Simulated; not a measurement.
# Tl2Ti2P2S10, PBE: a self-consistent calculation at fixed positions

Program: an electronic-structure code (development build), plane waves with its own PAW datasets. The cell is disordered. It was generated, and needn't be a real material.

## Input

Lengths are in Å, energies in eV and positions fractional. Keys for the starting density, mixing and convergence are left out.

```yaml
crystal:
  lattice:
    - [7.024072, 1.09327, -0.675237]
    - [-0.052989, 7.130997, 0.344619]
    - [-0.196682, -0.448839, 8.323782]
  atoms:
    - { symbol: Tl, position: [0.995953, 0.703189, 0.280902] }
    - { symbol: Tl, position: [0.440764, 0.745472, 0.834195] }
    - { symbol: Ti, position: [0.974011, 0.896449, 0.904139] }
    - { symbol: Ti, position: [0.541254, 0.200975, 0.768411] }
    - { symbol: P, position: [0.615617, 0.118858, 0.408004] }
    - { symbol: P, position: [0.106909, 0.607977, 0.63526] }
    - { symbol: S, position: [0.839717, 0.288624, 0.063492] }
    - { symbol: S, position: [0.599142, 0.527466, 0.498084] }
    - { symbol: S, position: [0.337521, 0.856384, 0.475287] }
    - { symbol: S, position: [0.911175, 0.316621, 0.391766] }
    - { symbol: S, position: [0.819258, 0.514304, 0.795208] }
    - { symbol: S, position: [0.521373, 0.51214, 0.161626] }
    - { symbol: S, position: [0.164337, 0.469278, 0.998476] }
    - { symbol: S, position: [0.282271, 0.350569, 0.431602] }
    - { symbol: S, position: [0.591297, 0.886479, 0.153944] }
    - { symbol: S, position: [0.094536, 0.23086, 0.714149] }
kpoints:
  mp_grid: { grid: [3, 3, 2], shift: [0.5, 0.5, 0.0] }
magnetization:
  spin_polarized: false
scf:
  occupations: { method: fermi_dirac }
  lower_state_search: "off"
hamiltonian:
  pseudopotentials: { kind: paw }
  xc: pbe
basis:
  ecutwfc: 420
```

## Result

- Free energy: -38406.5921 eV per cell, -2400.4120 eV per atom (its zero depends on the PAW datasets)
- Energy extrapolated to zero smearing: -38406.2881 eV per cell
- Valence electrons: 120
- k-points at the start of the run: 10
- Spin: not polarised

Electrons near each atom are the smooth valence density's integral over a sphere (radii in Å: Tl 1.40, Ti 1.40, P 1.39, S 1.32). The spheres may overlap, only waves up to 11 Å⁻¹ are summed, and the values aren't ionic charges.

| Atom | Electrons |
|---|---|
| Tl 1 | 11.15 |
| Tl 2 | 11.17 |
| Ti 3 | 10.24 |
| Ti 4 | 10.21 |
| P 5 | 3.84 |
| P 6 | 3.94 |
| S 7 | 4.93 |
| S 8 | 4.90 |
| S 9 | 4.94 |
| S 10 | 4.95 |
| S 11 | 5.00 |
| S 12 | 4.87 |
| S 13 | 4.92 |
| S 14 | 4.96 |
| S 15 | 4.95 |
| S 16 | 4.95 |

Long-wave Fourier components of the smooth valence density, as its integral over the cell times exp(-iG·r), in electrons:

| h k l | d, Å | Re | Im |
|---|---|---|---|
| 0 0 1 | 8.271 | 4.19 | 9.37 |
| 0 1 0 | 7.068 | -11.1 | 7.53 |
| 1 0 0 | 7.013 | -0.01 | 2.17 |
| 1 0 -1 | 5.717 | -0.81 | 14.7 |
| 0 1 1 | 5.407 | 10.2 | 14.0 |
| 1 1 0 | 5.373 | 3.84 | 5.80 |
| 0 1 -1 | 5.340 | -0.21 | 1.83 |
| 1 0 1 | 5.044 | 8.42 | -3.03 |
| 1 1 -1 | 4.697 | -0.28 | -2.16 |
| 1 -1 0 | 4.659 | -10.1 | -2.15 |
| 1 1 1 | 4.336 | 10.9 | 6.87 |
| 1 -1 -1 | 4.230 | 4.88 | 5.90 |
| 0 0 2 | 4.136 | -9.89 | 19.6 |
| 1 -1 1 | 3.908 | 3.77 | 5.88 |

This state isn't known to be the ground state.
